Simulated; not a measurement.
# CsHgCl3, HSE06: a self-consistent calculation at fixed positions

Program: an electronic-structure code (development build), plane waves with its own PAW datasets. The cell is strained, with displaced atoms. It was generated, and needn't be a real material.

## Input

Lengths are in Å, energies in eV and positions fractional. Keys for the starting density, mixing and convergence are left out.

```yaml
crystal:
  lattice:
    - [5.273249, 0.194126, 0.146116]
    - [0.194126, 5.448802, -0.069821]
    - [0.146116, -0.069821, 5.417625]
  atoms:
    - { symbol: Cs, position: [0.97858, 0.998329, 0.018252] }
    - { symbol: Hg, position: [0.499617, 0.532465, 0.498122] }
    - { symbol: Cl, position: [0.988931, 0.495511, 0.517494] }
    - { symbol: Cl, position: [0.540288, 0.020181, 0.503086] }
    - { symbol: Cl, position: [0.480997, 0.510516, 0.970618] }
kpoints:
  mp_grid: { grid: [3, 2, 2], shift: [0, 0, 0] }
magnetization:
  spin_polarized: false
scf:
  occupations: { method: methfessel_paxton, width: 0.019 }
hamiltonian:
  pseudopotentials: { kind: paw }
  xc: hse06
basis:
  ecutwfc: 420
```

## Result

The hybrid ran on the mesh above. Its free energy and density were then corrected to a 4×4×4 mesh, by adding the change that a PBE run showed between the two meshes.

- Free energy: -22738.8277 eV per cell, -4547.7655 eV per atom (its zero depends on the PAW datasets)
- Valence electrons: 50
- k-points at the start of the run: 8
- Spin: not polarised

Electrons near each atom are the smooth valence density's integral over a sphere (radii in Å: Cs 1.40, Hg 1.40, Cl 1.28). The spheres may overlap, only waves up to 11 Å⁻¹ are summed, and the values aren't ionic charges.

| Atom | Electrons |
|---|---|
| Cs 1 | 6.68 |
| Hg 2 | 18.33 |
| Cl 3 | 6.22 |
| Cl 4 | 6.22 |
| Cl 5 | 6.23 |

Long-wave Fourier components of the smooth valence density, as its integral over the cell times exp(-iG·r), in electrons:

| h k l | d, Å | Re | Im |
|---|---|---|---|
| 0 1 0 | 5.436 | -16.2 | 2.97 |
| 0 0 1 | 5.410 | -16.6 | 0.92 |
| 1 0 0 | 5.257 | -16.2 | 1.92 |
| 1 1 0 | 3.926 | 14.6 | -0.75 |
| 0 1 -1 | 3.891 | 14.2 | -0.25 |
| 1 0 1 | 3.880 | 14.5 | -2.22 |
| 0 1 1 | 3.781 | 14.0 | -3.49 |
| 1 0 -1 | 3.669 | 13.8 | -0.65 |
| 1 -1 0 | 3.648 | 13.5 | 4.65 |
| 1 1 1 | 3.210 | 1.75 | 1.96 |
| 1 1 -1 | 3.146 | 1.51 | 2.52 |
| 1 -1 1 | 3.109 | 1.54 | -2.19 |
| 1 -1 -1 | 2.946 | 0.95 | -1.57 |
| 0 2 0 | 2.718 | 21.8 | -5.51 |

This state isn't known to be the ground state.
